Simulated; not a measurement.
# TeSb2O6, PBE: a self-consistent calculation at fixed positions

Program: an electronic-structure code (development build), plane waves with its own PAW datasets. The cell is a known structure type with other elements put in, at an estimated volume. It was generated, and needn't be a real material.

## Input

Lengths are in Å, energies in eV and positions fractional. Keys for the starting density, mixing and convergence are left out.

```yaml
crystal:
  lattice:
    - [5.572054, 0.0, 0.0]
    - [-2.786022, 4.825538, 0.0]
    - [0.0, 0.0, 4.990147]
  atoms:
    - { symbol: Te, position: [0.0, 0.0, 0.0] }
    - { symbol: Sb, position: [0.33333, 0.66667, 0.5] }
    - { symbol: Sb, position: [0.66667, 0.33333, 0.5] }
    - { symbol: O, position: [0.3565, 0.0, 0.2677] }
    - { symbol: O, position: [0.0, 0.3565, 0.2677] }
    - { symbol: O, position: [0.6435, 0.6435, 0.2677] }
    - { symbol: O, position: [0.0, 0.6435, 0.7323] }
    - { symbol: O, position: [0.6435, 0.0, 0.7323] }
    - { symbol: O, position: [0.3565, 0.3565, 0.7323] }
kpoints:
  mp_grid: { grid: [4, 4, 4], shift: [0.0, 0.0, 0.0] }
magnetization:
  spin_polarized: false
scf:
  occupations: { method: fermi_dirac, width: 0.0187 }
  lower_state_search: "off"
hamiltonian:
  pseudopotentials: { kind: paw }
  xc: pbe
basis:
  ecutwfc: 420
```

## Result

- Free energy: -23347.0216 eV per cell, -2594.1135 eV per atom (its zero depends on the PAW datasets)
- Energy extrapolated to zero smearing: -23347.0190 eV per cell
- Valence electrons: 82
- k-points at the start of the run: 13
- Spin: not polarised

Electrons near each atom are the smooth valence density's integral over a sphere (radii in Å: Te 1.40, Sb 1.40, O 0.95). The spheres may overlap, only waves up to 11 Å⁻¹ are summed, and the values aren't ionic charges.

| Atom | Electrons |
|---|---|
| Te 1 | 13.61 |
| Sb 2 | 13.23 |
| Sb 3 | 13.23 |
| O 4 | 5.61 |
| O 5 | 5.61 |
| O 6 | 5.61 |
| O 7 | 5.61 |
| O 8 | 5.61 |
| O 9 | 5.61 |

Long-wave Fourier components of the smooth valence density, as its integral over the cell times exp(-iG·r), in electrons:

| h k l | d, Å | Re | Im |
|---|---|---|---|
| 0 0 1 | 4.990 | -14.5 | 0.00 |
| 0 1 0 | 4.825 | -1.85 | 0.00 |
| 1 0 0 | 4.825 | -1.85 | 0.00 |
| 1 -1 0 | 4.825 | -1.85 | 0.00 |
| 0 1 1 | 3.469 | 20.1 | 0.00 |
| 0 1 -1 | 3.469 | 20.1 | 0.00 |
| 1 0 1 | 3.469 | 20.1 | 0.00 |
| 1 0 -1 | 3.469 | 20.1 | 0.00 |
| 1 -1 1 | 3.469 | 20.1 | 0.00 |
| 1 -1 -1 | 3.469 | 20.1 | 0.00 |
| 1 1 0 | 2.786 | 12.6 | 0.00 |
| 1 -2 0 | 2.786 | 12.6 | 0.00 |
| 2 -1 0 | 2.786 | 12.6 | 0.00 |
| 0 0 2 | 2.495 | 0.48 | 0.00 |

This state isn't known to be the ground state.
